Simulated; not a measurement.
# AgAlS2, PBE: a self-consistent calculation at fixed positions

Program: an electronic-structure code (development build), plane waves with its own PAW datasets. The cell is strained, with displaced atoms. It was generated, and needn't be a real material.

## Input

Lengths are in Å, energies in eV and positions fractional. Keys for the starting density, mixing and convergence are left out.

```yaml
crystal:
  lattice:
    - [3.473732, -0.024835, 0.014526]
    - [-1.758374, 3.029906, -0.057248]
    - [0.028387, -0.112797, 6.976572]
  atoms:
    - { symbol: Ag, position: [0.377895, 0.746811, 0.542559] }
    - { symbol: Al, position: [0.959156, 0.958079, 0.999289] }
    - { symbol: S, position: [0.37639, 0.632374, 0.176091] }
    - { symbol: S, position: [0.717183, 0.387761, 0.827031] }
kpoints:
  mp_grid: { grid: [6, 6, 3], shift: [0.0, 0.0, 0.0] }
magnetization:
  spin_polarized: false
scf:
  occupations: { method: fermi_dirac }
  lower_state_search: "off"
hamiltonian:
  pseudopotentials: { kind: paw }
  xc: pbe
basis:
  ecutwfc: 420
```

## Result

- Free energy: -9934.0175 eV per cell, -2483.5044 eV per atom (its zero depends on the PAW datasets)
- Energy extrapolated to zero smearing: -9934.0174 eV per cell
- Valence electrons: 34
- k-points at the start of the run: 56
- Spin: not polarised

Electrons near each atom are the smooth valence density's integral over a sphere (radii in Å: Ag 1.40, Al 1.40, S 1.32). The spheres may overlap, only waves up to 11 Å⁻¹ are summed, and the values aren't ionic charges.

| Atom | Electrons |
|---|---|
| Ag 1 | 17.88 |
| Al 2 | 2.81 |
| S 3 | 5.54 |
| S 4 | 5.58 |

Long-wave Fourier components of the smooth valence density, as the integral over the cell of the density times exp(-iG·r), in electrons:

| h k l | d, Å | Re | Im |
|---|---|---|---|
| 0 0 1 | 6.974 | -9.90 | 4.52 |
| 0 0 2 | 3.487 | 8.92 | -7.01 |
| 1 -1 0 | 3.029 | -9.51 | 9.63 |
| 0 1 0 | 3.016 | -3.69 | 13.1 |
| 1 0 0 | 2.992 | -11.1 | -7.86 |
| 1 -1 1 | 2.802 | 9.24 | -11.5 |
| 0 1 -1 | 2.802 | -0.76 | -11.1 |
| 1 0 -1 | 2.759 | 8.78 | 9.57 |
| 1 -1 -1 | 2.755 | 6.05 | -5.27 |
| 1 0 1 | 2.740 | 6.35 | 7.14 |
| 0 1 1 | 2.736 | -1.35 | -11.4 |
| 0 0 3 | 2.325 | -9.94 | 7.32 |
| 0 1 -2 | 2.319 | -5.77 | 8.67 |
| 1 -1 2 | 2.313 | 0.59 | 9.18 |

This state isn't known to be the ground state.
